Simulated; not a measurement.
# Sr2InTaO6, a composed functional: a self-consistent calculation at fixed positions

Program: an electronic-structure code (development build), plane waves with its own PAW datasets. The cell is strained, with displaced atoms. It was generated, and needn't be a real material.

## Input

Lengths are in Å, energies in eV and positions fractional. Keys for the starting density, mixing and convergence are left out.

```yaml
crystal:
  lattice:
    - [-2.832824, 2.75568, 3.989322]
    - [2.798941, -2.854907, 4.044445]
    - [2.840946, 2.863029, -4.059576]
  atoms:
    - { symbol: Sr, position: [0.26669, 0.785402, 0.533274] }
    - { symbol: Sr, position: [0.76252, 0.245409, 0.509705] }
    - { symbol: In, position: [0.028624, 0.002028, 0.004326] }
    - { symbol: Ta, position: [0.515693, 0.532477, 0.0469] }
    - { symbol: O, position: [0.259922, 0.287888, 0.092179] }
    - { symbol: O, position: [0.759248, 0.685208, 0.952244] }
    - { symbol: O, position: [0.173726, 0.22728, 0.506144] }
    - { symbol: O, position: [0.295418, 0.760047, 0.923087] }
    - { symbol: O, position: [0.7974, 0.728699, 0.486885] }
    - { symbol: O, position: [0.725288, 0.263247, 0.039917] }
kpoints:
  mp_grid: { grid: [4, 4, 5], shift: [0.0, 0.0, 0.0] }
magnetization:
  spin_polarized: false
scf:
  occupations: { method: fermi_dirac }
  lower_state_search: "off"
hamiltonian:
  pseudopotentials: { kind: paw }
  xc: { exchange: slater, correlation: lda }
basis:
  ecutwfc: 420
```

## Result

- Free energy: -25369.1719 eV per cell, -2536.9172 eV per atom (its zero depends on the PAW datasets)
- Energy extrapolated to zero smearing: -25369.1719 eV per cell
- Valence electrons: 82
- k-points at the start of the run: 42
- Spin: not polarised

Electrons near each atom are the smooth valence density's integral over a sphere (radii in Å: Sr 1.40, In 1.40, Ta 1.40, O 0.95). The spheres may overlap, only waves up to 11 Å⁻¹ are summed, and the values aren't ionic charges.

| Atom | Electrons |
|---|---|
| Sr 1 | 8.18 |
| Sr 2 | 8.14 |
| In 3 | 12.44 |
| Ta 4 | 12.21 |
| O 5 | 5.82 |
| O 6 | 5.68 |
| O 7 | 5.69 |
| O 8 | 5.80 |
| O 9 | 5.86 |
| O 10 | 5.72 |

Long-wave Fourier components of the smooth valence density, as the integral over the cell of the density times exp(-iG·r), in electrons:

| h k l | d, Å | Re | Im |
|---|---|---|---|
| 0 1 -1 | 4.658 | 4.29 | -1.16 |
| 1 0 -1 | 4.630 | -6.19 | -2.01 |
| 0 1 0 | 4.601 | -0.94 | 1.14 |
| 1 0 0 | 4.551 | 2.12 | -0.37 |
| 1 1 -1 | 4.016 | 12.4 | -2.85 |
| 0 0 1 | 3.986 | 13.6 | -1.43 |
| 1 -1 0 | 3.974 | 14.4 | -2.70 |
| 1 1 -2 | 2.861 | 12.0 | -4.14 |
| 0 2 -1 | 2.843 | 14.1 | 0.59 |
| 1 -1 -1 | 2.820 | 12.2 | 3.82 |
| 1 -1 1 | 2.809 | 12.8 | -6.93 |
| 2 0 -1 | 2.807 | 13.3 | 0.12 |
| 1 1 0 | 2.798 | 13.3 | -7.89 |
| 1 2 -2 | 2.441 | 2.36 | -5.86 |

This state isn't known to be the ground state.
